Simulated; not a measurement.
# Ag8Nb4, PBE with spin-orbit coupling: a self-consistent calculation at fixed positions

Program: an electronic-structure code (development build), plane waves with its own PAW datasets. The cell is a known structure type with other elements put in, at an estimated volume. It was generated, and needn't be a real material.

## Input

Lengths are in Å, energies in eV and positions fractional. Keys for the starting density, mixing and convergence are left out.

```yaml
crystal:
  lattice:
    - [2.744562, 4.753717, 0.0]
    - [-2.744562, 4.753717, 0.0]
    - [0.0, 0.0, 8.89923]
  atoms:
    - { symbol: Ag, position: [0.0, 0.0, 0.0] }
    - { symbol: Ag, position: [0.0, 0.0, 0.5] }
    - { symbol: Ag, position: [0.833, 0.833, 0.25] }
    - { symbol: Ag, position: [0.167, 0.666, 0.75] }
    - { symbol: Ag, position: [0.334, 0.833, 0.25] }
    - { symbol: Ag, position: [0.167, 0.167, 0.75] }
    - { symbol: Ag, position: [0.833, 0.334, 0.25] }
    - { symbol: Ag, position: [0.666, 0.167, 0.75] }
    - { symbol: Nb, position: [0.3333, 0.3334, 0.063] }
    - { symbol: Nb, position: [0.6666, 0.6667, 0.563] }
    - { symbol: Nb, position: [0.3333, 0.3334, 0.437] }
    - { symbol: Nb, position: [0.6667, 0.6667, 0.937] }
kpoints:
  mp_grid: { grid: [4, 4, 2], shift: [0.0, 0.0, 0.0] }
magnetization:
  noncollinear: true
  spin_orbit: true
scf:
  occupations: { method: fermi_dirac }
hamiltonian:
  pseudopotentials: { kind: paw_fr }
  xc: pbe
basis:
  ecutwfc: 420
```

## Result

- Free energy: -78950.1670 eV per cell, -6579.1806 eV per atom (its zero depends on the PAW datasets)
- Energy extrapolated to zero smearing: -78949.8792 eV per cell
- Valence electrons: 204
- k-points at the start of the run: 14
- Spin: spinor wavefunctions, with every site's spin moment under 0.01 μB

Electrons near each atom are the smooth valence density's integral over a sphere (radii in Å: Ag 1.40, Nb 1.40). The spheres may overlap, only waves up to 11 Å⁻¹ are summed, and the values aren't ionic charges.

| Atom | Electrons |
|---|---|
| Ag 1 | 18.20 |
| Ag 2 | 18.20 |
| Ag 3 | 18.19 |
| Ag 4 | 18.19 |
| Ag 5 | 18.19 |
| Ag 6 | 18.19 |
| Ag 7 | 18.19 |
| Ag 8 | 18.19 |
| Nb 9 | 10.91 |
| Nb 10 | 10.91 |
| Nb 11 | 10.91 |
| Nb 12 | 10.91 |

Long-wave Fourier components of the smooth valence density, as its integral over the cell times exp(-iG·r), in electrons:

| h k l | d, Å | Re | Im |
|---|---|---|---|
| 0 1 0 | 4.754 | 28.1 | 0.01 |
| 1 0 0 | 4.754 | 28.1 | 0.00 |
| 1 1 0 | 4.754 | 28.1 | 0.00 |
| 0 0 2 | 4.450 | -36.0 | 0.00 |
| 0 1 1 | 4.193 | 14.4 | 0.00 |
| 0 1 -1 | 4.193 | -14.4 | 0.00 |
| 1 0 1 | 4.193 | 14.4 | 0.00 |
| 1 0 -1 | 4.193 | -14.4 | 0.00 |
| 1 1 1 | 4.193 | -14.4 | 0.00 |
| 1 1 -1 | 4.193 | 14.4 | 0.00 |
| 0 1 2 | 3.248 | 3.32 | 0.00 |
| 0 1 -2 | 3.248 | 3.32 | 0.00 |
| 1 0 2 | 3.248 | 3.32 | 0.00 |
| 1 0 -2 | 3.248 | 3.32 | 0.00 |

This state isn't known to be the ground state.
